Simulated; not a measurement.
# Mg2Sb2Sr, a composed functional: a self-consistent calculation at fixed positions

Program: an electronic-structure code (development build), plane waves with its own PAW datasets. The cell is a known structure type with other elements put in, then strained and with its atoms displaced. It was generated, and needn't be a real material.

## Input

Lengths are in Å, energies in eV and positions fractional. Keys for the starting density, mixing and convergence are left out.

```yaml
crystal:
  lattice:
    - [4.815936, -0.036412, 0.011639]
    - [-2.439502, 4.197685, -0.014241]
    - [0.019148, -0.015998, 7.812298]
  atoms:
    - { symbol: Mg, position: [0.368502, 0.743502, 0.602853] }
    - { symbol: Mg, position: [0.659533, 0.324753, 0.310074] }
    - { symbol: Sb, position: [0.652219, 0.328148, 0.775115] }
    - { symbol: Sb, position: [0.32499, 0.639873, 0.289998] }
    - { symbol: Sr, position: [0.009147, 0.091752, 0.982586] }
kpoints:
  mp_grid: { grid: [4, 4, 3], shift: [0.0, 0.5, 0.5] }
magnetization:
  spin_polarized: false
scf:
  occupations: { method: fermi_dirac }
  lower_state_search: "off"
hamiltonian:
  pseudopotentials: { kind: paw }
  xc: { exchange: { rpw86: 0.73, slater: 0.27 }, correlation: pbesol }
basis:
  ecutwfc: 420
```

## Result

- Free energy: -20340.4043 eV per cell, -4068.0809 eV per atom (its zero depends on the PAW datasets)
- Energy extrapolated to zero smearing: -20340.4040 eV per cell
- Valence electrons: 60
- k-points at the start of the run: 24
- Spin: not polarised

Electrons near each atom are the smooth valence density's integral over a sphere (radii in Å: Mg 1.40, Sb 1.40, Sr 1.40). The spheres may overlap, only waves up to 11 Å⁻¹ are summed, and the values aren't ionic charges.

| Atom | Electrons |
|---|---|
| Mg 1 | 8.97 |
| Mg 2 | 8.90 |
| Sb 3 | 13.26 |
| Sb 4 | 13.37 |
| Sr 5 | 8.06 |

Long-wave Fourier components of the smooth valence density, as its integral over the cell times exp(-iG·r), in electrons:

| h k l | d, Å | Re | Im |
|---|---|---|---|
| 0 0 1 | 7.812 | -3.52 | -1.73 |
| 1 -1 0 | 4.200 | -13.8 | 2.22 |
| 0 1 0 | 4.179 | -11.2 | -3.88 |
| 1 0 0 | 4.146 | -15.0 | -0.37 |
| 0 0 2 | 3.906 | -17.5 | 7.74 |
| 1 -1 1 | 3.709 | 19.8 | -2.69 |
| 0 1 -1 | 3.691 | 0.88 | -15.4 |
| 1 -1 -1 | 3.690 | 2.14 | -3.25 |
| 0 1 1 | 3.679 | 13.4 | -4.98 |
| 1 0 1 | 3.665 | 3.54 | 5.45 |
| 1 0 -1 | 3.659 | 19.4 | 5.47 |
| 1 -1 2 | 2.869 | 18.5 | 8.43 |
| 0 1 -2 | 2.859 | 3.84 | 10.5 |
| 1 -1 -2 | 2.852 | 4.59 | 7.90 |

This state isn't known to be the ground state.
